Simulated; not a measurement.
# Ag5SrSb2F12Na2, r2SCAN: a self-consistent calculation at fixed positions

Program: an electronic-structure code (development build), plane waves with its own PAW datasets. The cell is a stack of two films. It was generated, and needn't be a real material.

## Input

Lengths are in Å, energies in eV and positions fractional. Keys for the starting density, mixing and convergence are left out.

```yaml
crystal:
  lattice:
    - [5.983417, -0.079739, 0.031948]
    - [3.060763, -5.15796, 0.087263]
    - [0.081332, -0.209562, 14.955229]
  atoms:
    - { symbol: Ag, position: [0.751161, 0.317008, 0.238439] }
    - { symbol: Ag, position: [0.249777, 0.816395, 0.232786] }
    - { symbol: Ag, position: [0.261618, 0.292417, 0.234901] }
    - { symbol: Sr, position: [0.763451, 0.806653, 0.077739] }
    - { symbol: Ag, position: [0.436093, 0.470325, 0.073832] }
    - { symbol: Ag, position: [0.08256, 0.142876, 0.084961] }
    - { symbol: Sb, position: [0.038486, 0.698121, 0.537351] }
    - { symbol: Sb, position: [0.372147, 0.018706, 0.872081] }
    - { symbol: F, position: [0.337757, 0.556222, 0.610248] }
    - { symbol: F, position: [0.637206, 0.890962, 0.940426] }
    - { symbol: F, position: [0.892037, 0.995627, 0.615396] }
    - { symbol: F, position: [0.212034, 0.327937, 0.951068] }
    - { symbol: F, position: [0.750599, 0.847356, 0.46949] }
    - { symbol: F, position: [0.084241, 0.146193, 0.798326] }
    - { symbol: F, position: [0.161481, 0.413276, 0.463377] }
    - { symbol: F, position: [0.526999, 0.724922, 0.797377] }
    - { symbol: F, position: [0.196107, 0.825274, 0.468415] }
    - { symbol: F, position: [0.514676, 0.182566, 0.79548] }
    - { symbol: F, position: [0.871964, 0.553742, 0.609799] }
    - { symbol: F, position: [0.220829, 0.893599, 0.942525] }
    - { symbol: Na, position: [0.372813, 0.020587, 0.375474] }
    - { symbol: Na, position: [0.695842, 0.365823, 0.710051] }
kpoints:
  mp_grid: { grid: [4, 4, 2], shift: [0.5, 0.0, 0.5] }
magnetization:
  spin_polarized: false
scf:
  occupations: { method: fermi_dirac }
  lower_state_search: "off"
hamiltonian:
  pseudopotentials: { kind: paw }
  xc: r2scan
basis:
  ecutwfc: 500
```

## Result

- Free energy: -67270.8133 eV per cell, -3057.7642 eV per atom (its zero depends on the PAW datasets)
- Energy extrapolated to zero smearing: -67270.7650 eV per cell
- Valence electrons: 237
- k-points at the start of the run: 16
- Spin: not polarised

Electrons near each atom are the smooth valence density's integral over a sphere (radii in Å: Ag 1.40, Sr 1.40, Sb 1.40, F 0.96, Na 1.40). The spheres may overlap, only waves up to 11 Å⁻¹ are summed, and the values aren't ionic charges.

| Atom | Electrons |
|---|---|
| Ag 1 | 17.95 |
| Ag 2 | 18.01 |
| Ag 3 | 18.01 |
| Sr 4 | 8.03 |
| Ag 5 | 17.97 |
| Ag 6 | 18.02 |
| Sb 7 | 14.74 |
| Sb 8 | 15.07 |
| F 9 | 6.79 |
| F 10 | 6.98 |
| F 11 | 6.76 |
| F 12 | 6.73 |
| F 13 | 6.85 |
| F 14 | 6.81 |
| F 15 | 6.80 |
| F 16 | 6.78 |
| F 17 | 6.84 |
| F 18 | 6.75 |
| F 19 | 6.76 |
| F 20 | 6.86 |
| Na 21 | 8.33 |
| Na 22 | 8.26 |

Long-wave Fourier components of the smooth valence density, as its integral over the cell times exp(-iG·r), in electrons:

| h k l | d, Å | Re | Im |
|---|---|---|---|
| 0 0 1 | 14.950 | 23.1 | -25.7 |
| 0 0 2 | 7.475 | -3.85 | -22.5 |
| 1 1 0 | 5.225 | 5.73 | -12.8 |
| 0 1 0 | 5.115 | 10.6 | -12.1 |
| 1 0 0 | 5.105 | -3.12 | -44.3 |
| 0 0 3 | 4.983 | -28.1 | 21.4 |
| 1 1 1 | 4.968 | -2.93 | -42.9 |
| 1 1 -1 | 4.897 | 4.71 | -15.0 |
| 0 1 1 | 4.881 | -0.04 | -21.8 |
| 1 0 -1 | 4.839 | -2.61 | -8.41 |
| 1 0 1 | 4.824 | -49.4 | -20.9 |
| 0 1 -1 | 4.799 | 30.1 | -34.9 |
| 1 1 2 | 4.330 | -5.57 | -9.31 |
| 0 1 2 | 4.277 | -1.66 | 74.6 |

This state isn't known to be the ground state.
